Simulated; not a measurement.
# CeAl6C3H3, PBE: a self-consistent calculation at fixed positions

Program: an electronic-structure code (development build), plane waves with its own PAW datasets. The cell is a known structure type with other elements put in, at an estimated volume. It was generated, and needn't be a real material.

## Input

Lengths are in Å, energies in eV and positions fractional. Keys for the starting density, mixing and convergence are left out.

```yaml
crystal:
  lattice:
    - [5.893749, 3.402762, 1.512248]
    - [-5.893749, 3.402762, 1.512248]
    - [0.0, -6.805513, 1.512248]
  atoms:
    - { symbol: Ce, position: [0.1538, 0.1538, 0.1538] }
    - { symbol: Al, position: [0.7415, 0.4871, 0.7415] }
    - { symbol: Al, position: [0.7415, 0.7415, 0.4871] }
    - { symbol: Al, position: [0.4871, 0.7415, 0.7415] }
    - { symbol: Al, position: [0.0354, 0.4407, 0.0354] }
    - { symbol: Al, position: [0.0354, 0.0354, 0.4407] }
    - { symbol: Al, position: [0.4407, 0.0354, 0.0354] }
    - { symbol: C, position: [0.7688, 0.3094, 0.7688] }
    - { symbol: C, position: [0.7688, 0.7688, 0.3094] }
    - { symbol: C, position: [0.3094, 0.7688, 0.7688] }
    - { symbol: H, position: [0.556, 0.045, 0.556] }
    - { symbol: H, position: [0.556, 0.556, 0.045] }
    - { symbol: H, position: [0.045, 0.556, 0.556] }
kpoints:
  mp_grid: { grid: [4, 4, 4], shift: [0.0, 0.0, 0.0] }
magnetization:
  spin_polarized: false
scf:
  occupations: { method: cold, width: 0.0135 }
  lower_state_search: "off"
hamiltonian:
  pseudopotentials: { kind: paw }
  xc: pbe
total_charge: -1
basis:
  ecutwfc: 420
```

## Result

- Free energy: -10553.4707 eV per cell, -811.8054 eV per atom (its zero depends on the PAW datasets)
- Energy extrapolated to zero smearing: -10553.4706 eV per cell
- Valence electrons: 46
- k-points at the start of the run: 13
- Spin: not polarised

Electrons near each atom are the smooth valence density's integral over a sphere (radii in Å: Ce 1.40, Al 1.40, C 1.06, H 0.66). The spheres may overlap, only waves up to 11 Å⁻¹ are summed, and the values aren't ionic charges.

| Atom | Electrons |
|---|---|
| Ce 1 | 9.88 |
| Al 2 | 3.68 |
| Al 3 | 3.68 |
| Al 4 | 3.68 |
| Al 5 | 3.73 |
| Al 6 | 3.73 |
| Al 7 | 3.73 |
| C 8 | 4.83 |
| C 9 | 4.83 |
| C 10 | 4.83 |
| H 11 | 0.83 |
| H 12 | 0.83 |
| H 13 | 0.83 |

Long-wave Fourier components of the smooth valence density, as its integral over the cell times exp(-iG·r), in electrons:

| h k l | d, Å | Re | Im |
|---|---|---|---|
| 0 1 -1 | 5.894 | 5.60 | 0.00 |
| 1 0 -1 | 5.894 | 5.60 | 0.00 |
| 1 -1 0 | 5.894 | 5.60 | 0.00 |
| 0 1 0 | 4.146 | 2.78 | -0.51 |
| 1 0 0 | 4.146 | 2.78 | -0.51 |
| 0 0 1 | 4.146 | 2.78 | -0.51 |
| 1 1 -2 | 3.403 | -0.03 | 2.69 |
| 1 -2 1 | 3.403 | -0.03 | 2.69 |
| 2 -1 -1 | 3.403 | -0.03 | -2.69 |
| 1 1 -1 | 3.391 | 0.42 | -14.1 |
| 1 -1 1 | 3.391 | 0.42 | -14.1 |
| 1 -1 -1 | 3.391 | 0.42 | 14.1 |
| 0 2 -2 | 2.947 | 13.8 | 0.00 |
| 2 0 -2 | 2.947 | 13.8 | 0.00 |

This state isn't known to be the ground state.
